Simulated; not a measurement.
# Rh4Si4, a composed functional: a self-consistent calculation at fixed positions

Program: an electronic-structure code (development build), plane waves with its own PAW datasets. The cell is strained, with displaced atoms. It was generated, and needn't be a real material.

## Input

Lengths are in Å, energies in eV and positions fractional. Keys for the starting density, mixing and convergence are left out.

```yaml
crystal:
  lattice:
    - [4.488273, -0.001008, 0.00131]
    - [-0.001004, 4.467053, 0.00301]
    - [2.122844, 0.002804, 4.87232]
  atoms:
    - { symbol: Rh, position: [0.216876, 0.840903, 0.107116] }
    - { symbol: Rh, position: [0.280923, 0.322165, 0.405122] }
    - { symbol: Rh, position: [0.837863, 0.112135, 0.883035] }
    - { symbol: Rh, position: [0.698601, 0.66943, 0.599827] }
    - { symbol: Si, position: [0.172031, 0.821333, 0.643159] }
    - { symbol: Si, position: [0.311969, 0.349075, 0.863145] }
    - { symbol: Si, position: [0.742166, 0.168343, 0.407505] }
    - { symbol: Si, position: [0.678662, 0.646494, 0.086399] }
kpoints:
  mp_grid: { grid: [5, 4, 4], shift: [0.5, 0.5, 0.0] }
magnetization:
  spin_polarized: false
scf:
  occupations: { method: fermi_dirac }
  lower_state_search: "off"
hamiltonian:
  pseudopotentials: { kind: paw }
  xc: { exchange: { rpbe: 0.35, pbe: 0.65 }, correlation: lda }
basis:
  ecutwfc: 420
```

## Result

- Free energy: -28427.5235 eV per cell, -3553.4404 eV per atom (its zero depends on the PAW datasets)
- Energy extrapolated to zero smearing: -28427.5091 eV per cell
- Valence electrons: 84
- k-points at the start of the run: 40
- Spin: not polarised

Electrons near each atom are the smooth valence density's integral over a sphere (radii in Å: Rh 1.40, Si 1.40). The spheres may overlap, only waves up to 11 Å⁻¹ are summed, and the values aren't ionic charges.

| Atom | Electrons |
|---|---|
| Rh 1 | 16.83 |
| Rh 2 | 16.92 |
| Rh 3 | 17.13 |
| Rh 4 | 17.01 |
| Si 5 | 4.73 |
| Si 6 | 4.12 |
| Si 7 | 4.12 |
| Si 8 | 4.16 |

Long-wave Fourier components of the smooth valence density, as its integral over the cell times exp(-iG·r), in electrons:

| h k l | d, Å | Re | Im |
|---|---|---|---|
| 0 0 1 | 4.872 | -1.47 | 2.21 |
| 0 1 0 | 4.467 | 4.64 | 2.37 |
| 1 0 0 | 4.114 | 2.11 | -1.96 |
| 1 0 1 | 4.038 | -14.2 | 1.18 |
| 0 1 1 | 3.295 | 17.1 | 4.48 |
| 0 1 -1 | 3.290 | 18.9 | 1.44 |
| 1 -1 0 | 3.028 | 12.4 | 3.56 |
| 1 1 0 | 3.025 | 5.50 | -1.35 |
| 1 1 1 | 2.996 | 29.0 | 1.09 |
| 1 -1 1 | 2.995 | -30.1 | 5.89 |
| 1 0 -1 | 2.662 | 29.1 | -2.71 |
| 1 0 2 | 2.601 | -0.82 | 2.76 |
| 0 0 2 | 2.436 | 9.05 | -0.01 |
| 1 -1 -1 | 2.288 | -10.8 | -2.18 |

This state isn't known to be the ground state.
